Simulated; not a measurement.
# Tl3Y3Al3, HSE06: a self-consistent calculation at fixed positions

Program: an electronic-structure code (development build), plane waves with its own PAW datasets. The cell is a known structure type with other elements put in, at an estimated volume. It was generated, and needn't be a real material.

## Input

Lengths are in Å, energies in eV and positions fractional. Keys for the starting density, mixing and convergence are left out.

```yaml
crystal:
  lattice:
    - [3.724364, 6.450788, 0.0]
    - [-3.724364, 6.450788, 0.0]
    - [0.0, 0.0, 4.564021]
  atoms:
    - { symbol: Tl, position: [0.3333, 0.3334, 0.5] }
    - { symbol: Tl, position: [0.6667, 0.6666, 0.5] }
    - { symbol: "Y", position: [0.5712, 0.4288, 0.0] }
    - { symbol: "Y", position: [0.4288, 0.0, 0.0] }
    - { symbol: "Y", position: [0.0, 0.5712, 0.0] }
    - { symbol: Tl, position: [0.0, 0.0, 0.0] }
    - { symbol: Al, position: [0.2442, 0.7558, 0.5] }
    - { symbol: Al, position: [0.7558, 0.0, 0.5] }
    - { symbol: Al, position: [0.0, 0.2442, 0.5] }
kpoints:
  mp_grid: { grid: [2, 2, 2], shift: [0, 0, 0] }
magnetization:
  spin_polarized: false
scf:
  occupations: { method: fermi_dirac }
hamiltonian:
  pseudopotentials: { kind: paw }
  xc: hse06
basis:
  ecutwfc: 420
```

## Result

The hybrid ran on the mesh above. Its free energy and density were then corrected to a 3×3×4 mesh, by adding the change that a PBE run showed between the two meshes.

- Free energy: -47512.4307 eV per cell, -5279.1590 eV per atom (its zero depends on the PAW datasets)
- Valence electrons: 81
- k-points at the start of the run: 6
- Spin: not polarised

Electrons near each atom are the smooth valence density's integral over a sphere (radii in Å: Tl 1.40, Y 1.40, Al 1.40). The spheres may overlap, only waves up to 11 Å⁻¹ are summed, and the values aren't ionic charges.

| Atom | Electrons |
|---|---|
| Tl 1 | 11.55 |
| Tl 2 | 11.55 |
| Y 3 | 8.76 |
| Y 4 | 8.77 |
| Y 5 | 8.76 |
| Tl 6 | 11.48 |
| Al 7 | 1.91 |
| Al 8 | 1.91 |
| Al 9 | 1.91 |

Long-wave Fourier components of the smooth valence density, as its integral over the cell times exp(-iG·r), in electrons:

| h k l | d, Å | Re | Im |
|---|---|---|---|
| 1 0 0 | 6.451 | -5.01 | 0.00 |
| 1 1 0 | 6.451 | -5.01 | 0.00 |
| 0 1 0 | 6.451 | -5.02 | 0.00 |
| 0 0 1 | 4.564 | 8.42 | 0.00 |
| 1 0 1 | 3.726 | 10.7 | 0.00 |
| 1 0 -1 | 3.726 | 10.7 | 0.00 |
| 1 1 1 | 3.726 | 10.7 | 0.00 |
| 1 1 -1 | 3.726 | 10.7 | 0.00 |
| 0 1 1 | 3.726 | 10.7 | 0.00 |
| 0 1 -1 | 3.726 | 10.7 | 0.00 |
| 2 1 0 | 3.724 | 17.1 | 8.70 |
| 1 -1 0 | 3.724 | 17.1 | -8.70 |
| 1 2 0 | 3.724 | 17.1 | -8.70 |
| 2 0 0 | 3.225 | 11.9 | 0.00 |

This state isn't known to be the ground state.
